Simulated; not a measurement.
# Nb2O10P2, r2SCAN: a self-consistent calculation at fixed positions

Program: an electronic-structure code (development build), plane waves with its own PAW datasets. The cell is strained, with displaced atoms. It was generated, and needn't be a real material.

## Input

Lengths are in Å, energies in eV and positions fractional. Keys for the starting density, mixing and convergence are left out.

```yaml
crystal:
  lattice:
    - [6.355335, 0.038487, 0.013158]
    - [0.038487, 6.374382, -0.001449]
    - [0.008464, -0.000932, 4.101755]
  atoms:
    - { symbol: Nb, position: [0.250279, 0.259187, 0.786112] }
    - { symbol: Nb, position: [0.759188, 0.753031, 0.217345] }
    - { symbol: O, position: [0.25906, 0.254409, 0.21427] }
    - { symbol: O, position: [0.753354, 0.745363, 0.793852] }
    - { symbol: P, position: [0.243728, 0.7512, 0.478926] }
    - { symbol: P, position: [0.751705, 0.246988, 0.495218] }
    - { symbol: O, position: [0.745697, 0.441123, 0.291619] }
    - { symbol: O, position: [0.061562, 0.750584, 0.291098] }
    - { symbol: O, position: [0.741781, 0.047561, 0.287961] }
    - { symbol: O, position: [0.448866, 0.749544, 0.291107] }
    - { symbol: O, position: [0.257262, 0.555303, 0.707036] }
    - { symbol: O, position: [0.553921, 0.256433, 0.711009] }
    - { symbol: O, position: [0.254447, 0.934193, 0.707632] }
    - { symbol: O, position: [0.947423, 0.252768, 0.7187] }
kpoints:
  mp_grid: { grid: [3, 3, 5], shift: [0.0, 0.5, 0.0] }
magnetization:
  spin_polarized: false
scf:
  occupations: { method: fermi_dirac }
  lower_state_search: "off"
hamiltonian:
  pseudopotentials: { kind: paw }
  xc: r2scan
basis:
  ecutwfc: 500
```

## Result

- Free energy: -16342.0676 eV per cell, -1167.2905 eV per atom (its zero depends on the PAW datasets)
- Energy extrapolated to zero smearing: -16342.0676 eV per cell
- Valence electrons: 96
- k-points at the start of the run: 23
- Spin: not polarised

Electrons near each atom are the smooth valence density's integral over a sphere (radii in Å: Nb 1.40, O 0.95, P 1.39). The spheres may overlap, only waves up to 11 Å⁻¹ are summed, and the values aren't ionic charges.

| Atom | Electrons |
|---|---|
| Nb 1 | 12.22 |
| Nb 2 | 12.30 |
| O 3 | 5.79 |
| O 4 | 5.80 |
| P 5 | 10.77 |
| P 6 | 9.89 |
| O 7 | 6.02 |
| O 8 | 6.17 |
| O 9 | 6.02 |
| O 10 | 6.01 |
| O 11 | 5.99 |
| O 12 | 6.00 |
| O 13 | 6.00 |
| O 14 | 5.99 |

Long-wave Fourier components of the smooth valence density, as the integral over the cell of the density times exp(-iG·r), in electrons:

| h k l | d, Å | Re | Im |
|---|---|---|---|
| 0 1 0 | 6.374 | -0.98 | 0.52 |
| 1 0 0 | 6.355 | -0.50 | -0.30 |
| 1 1 0 | 4.528 | -8.41 | 1.66 |
| 1 -1 0 | 4.473 | 8.63 | -0.05 |
| 0 0 1 | 4.102 | -8.88 | -0.39 |
| 1 0 1 | 3.453 | 17.8 | 0.57 |
| 0 1 -1 | 3.450 | -17.7 | 0.62 |
| 0 1 1 | 3.449 | 17.7 | -1.49 |
| 1 0 -1 | 3.440 | -17.0 | 0.31 |
| 0 2 0 | 3.187 | -31.1 | 2.65 |
| 2 0 0 | 3.178 | -30.6 | 0.87 |
| 1 1 1 | 3.044 | -10.5 | 0.43 |
| 1 1 -1 | 3.036 | -12.1 | -0.22 |
| 1 -1 1 | 3.028 | 10.6 | 0.35 |

This state isn't known to be the ground state.
